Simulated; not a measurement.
# Ce2Br2O8, PBE: a self-consistent calculation at fixed positions

Program: an electronic-structure code (development build), plane waves with its own PAW datasets. The cell is disordered. It was generated, and needn't be a real material.

## Input

Lengths are in Å, energies in eV and positions fractional. Keys for the starting density, mixing and convergence are left out.

```yaml
crystal:
  lattice:
    - [5.564787, -0.592304, 0.577197]
    - [0.226486, 5.600031, -0.972761]
    - [-0.639577, 0.266542, 6.339217]
  atoms:
    - { symbol: Ce, position: [0.583169, 0.035883, 0.520313] }
    - { symbol: Ce, position: [0.962103, 0.845067, 0.963182] }
    - { symbol: Br, position: [0.087581, 0.321077, 0.735533] }
    - { symbol: Br, position: [0.79575, 0.362428, 0.168317] }
    - { symbol: O, position: [0.339703, 0.301097, 0.222025] }
    - { symbol: O, position: [0.438651, 0.552472, 0.829515] }
    - { symbol: O, position: [0.356564, 0.669594, 0.205187] }
    - { symbol: O, position: [0.472782, 0.255391, 0.940675] }
    - { symbol: O, position: [0.462618, 0.960982, 0.068592] }
    - { symbol: O, position: [0.121222, 0.520182, 0.378459] }
    - { symbol: O, position: [0.537231, 0.522793, 0.419797] }
    - { symbol: O, position: [0.845623, 0.543357, 0.56041] }
kpoints:
  mp_grid: { grid: [3, 3, 3], shift: [0.0, 0.5, 0.5] }
magnetization:
  spin_polarized: false
scf:
  occupations: { method: fermi_dirac }
  lower_state_search: "off"
hamiltonian:
  pseudopotentials: { kind: paw }
  xc: pbe
basis:
  ecutwfc: 420
```

## Result

- Free energy: -23232.6427 eV per cell, -1936.0536 eV per atom (its zero depends on the PAW datasets)
- Energy extrapolated to zero smearing: -23232.2536 eV per cell
- Valence electrons: 86
- k-points at the start of the run: 14
- Spin: not polarised

Electrons near each atom are the smooth valence density's integral over a sphere (radii in Å: Ce 1.40, Br 1.40, O 0.95). The spheres may overlap, only waves up to 11 Å⁻¹ are summed, and the values aren't ionic charges.

| Atom | Electrons |
|---|---|
| Ce 1 | 9.08 |
| Ce 2 | 9.09 |
| Br 3 | 6.03 |
| Br 4 | 5.99 |
| O 5 | 5.26 |
| O 6 | 5.28 |
| O 7 | 5.27 |
| O 8 | 5.29 |
| O 9 | 5.34 |
| O 10 | 5.26 |
| O 11 | 5.31 |
| O 12 | 5.36 |

Long-wave Fourier components of the smooth valence density, as its integral over the cell times exp(-iG·r), in electrons:

| h k l | d, Å | Re | Im |
|---|---|---|---|
| 0 0 1 | 6.320 | 3.58 | -6.68 |
| 0 1 0 | 5.619 | -13.4 | -3.61 |
| 1 0 0 | 5.607 | -13.6 | -2.61 |
| 0 1 -1 | 4.508 | 9.06 | -2.72 |
| 1 0 -1 | 4.221 | 4.01 | -13.0 |
| 1 0 1 | 4.168 | -6.17 | -0.51 |
| 1 -1 0 | 4.144 | -2.92 | -0.22 |
| 0 1 1 | 3.946 | 10.4 | 4.50 |
| 1 1 0 | 3.814 | -4.25 | 9.01 |
| 1 -1 1 | 3.616 | 7.81 | 0.71 |
| 1 1 -1 | 3.419 | 6.95 | 6.26 |
| 1 -1 -1 | 3.332 | 4.57 | -11.0 |
| 0 0 2 | 3.160 | 6.43 | 2.32 |
| 1 1 1 | 3.131 | 7.07 | 2.96 |

This state isn't known to be the ground state.
